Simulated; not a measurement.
# Ba2CoO6W, a composed functional: a self-consistent calculation at fixed positions

Program: an electronic-structure code (development build), plane waves with its own PAW datasets. The cell is strained, with displaced atoms. It was generated, and needn't be a real material.

## Input

Lengths are in Å, energies in eV and positions fractional. Keys for the starting density, mixing and convergence are left out.

```yaml
crystal:
  lattice:
    - [-0.01291, 4.336293, 4.062577]
    - [4.143047, 0.011469, 4.038198]
    - [4.022053, 4.19092, 0.132463]
  atoms:
    - { symbol: Ba, position: [0.271396, 0.213898, 0.267048] }
    - { symbol: Ba, position: [0.738899, 0.755376, 0.771254] }
    - { symbol: Co, position: [0.992889, 0.997498, 0.001011] }
    - { symbol: O, position: [0.757125, 0.259792, 0.245043] }
    - { symbol: O, position: [0.278192, 0.759603, 0.240216] }
    - { symbol: O, position: [0.251513, 0.743898, 0.725824] }
    - { symbol: O, position: [0.728706, 0.295257, 0.745678] }
    - { symbol: O, position: [0.256434, 0.264654, 0.718948] }
    - { symbol: O, position: [0.716679, 0.724113, 0.284068] }
    - { symbol: W, position: [0.470254, 0.507867, 0.503698] }
kpoints:
  mp_grid: { grid: [4, 4, 4], shift: [0.0, 0.5, 0.5] }
magnetization:
  spin_polarized: false
scf:
  occupations: { method: methfessel_paxton, width: 0.0139 }
  lower_state_search: "off"
hamiltonian:
  pseudopotentials: { kind: paw }
  xc: { exchange: { rpw86: 0.37, b88: 0.63 }, correlation: lda }
total_charge: 1
basis:
  ecutwfc: 420
```

## Result

- Free energy: -31276.7499 eV per cell, -3127.6750 eV per atom (its zero depends on the PAW datasets)
- Energy extrapolated to zero smearing: -31276.7499 eV per cell
- Valence electrons: 86
- k-points at the start of the run: 32
- Spin: not polarised

Electrons near each atom are the smooth valence density's integral over a sphere (radii in Å: Ba 1.40, Co 1.39, O 0.95, W 1.40). The spheres may overlap, only waves up to 11 Å⁻¹ are summed, and the values aren't ionic charges.

| Atom | Electrons |
|---|---|
| Ba 1 | 7.38 |
| Ba 2 | 7.38 |
| Co 3 | 16.15 |
| O 4 | 5.64 |
| O 5 | 5.71 |
| O 6 | 5.75 |
| O 7 | 5.60 |
| O 8 | 5.77 |
| O 9 | 5.74 |
| W 10 | 13.31 |

Long-wave Fourier components of the smooth valence density, as its integral over the cell times exp(-iG·r), in electrons:

| h k l | d, Å | Re | Im |
|---|---|---|---|
| 1 0 0 | 4.804 | 0.47 | -1.20 |
| 1 1 1 | 4.794 | 1.77 | -0.41 |
| 0 1 0 | 4.772 | 2.92 | 1.01 |
| 0 0 1 | 4.588 | 2.03 | 0.05 |
| 1 0 1 | 4.254 | 23.0 | 5.05 |
| 0 1 1 | 4.086 | 22.9 | -2.19 |
| 1 1 0 | 3.981 | 23.0 | -2.19 |
| 1 -1 0 | 2.997 | 17.2 | 0.47 |
| 2 1 1 | 2.965 | 17.2 | 2.76 |
| 1 1 2 | 2.900 | 16.6 | 0.64 |
| 1 2 1 | 2.892 | 16.4 | -2.89 |
| 0 1 -1 | 2.852 | 16.8 | 2.03 |
| 1 0 -1 | 2.813 | 16.3 | 2.23 |
| 2 0 1 | 2.585 | 9.57 | -1.35 |

This state isn't known to be the ground state.
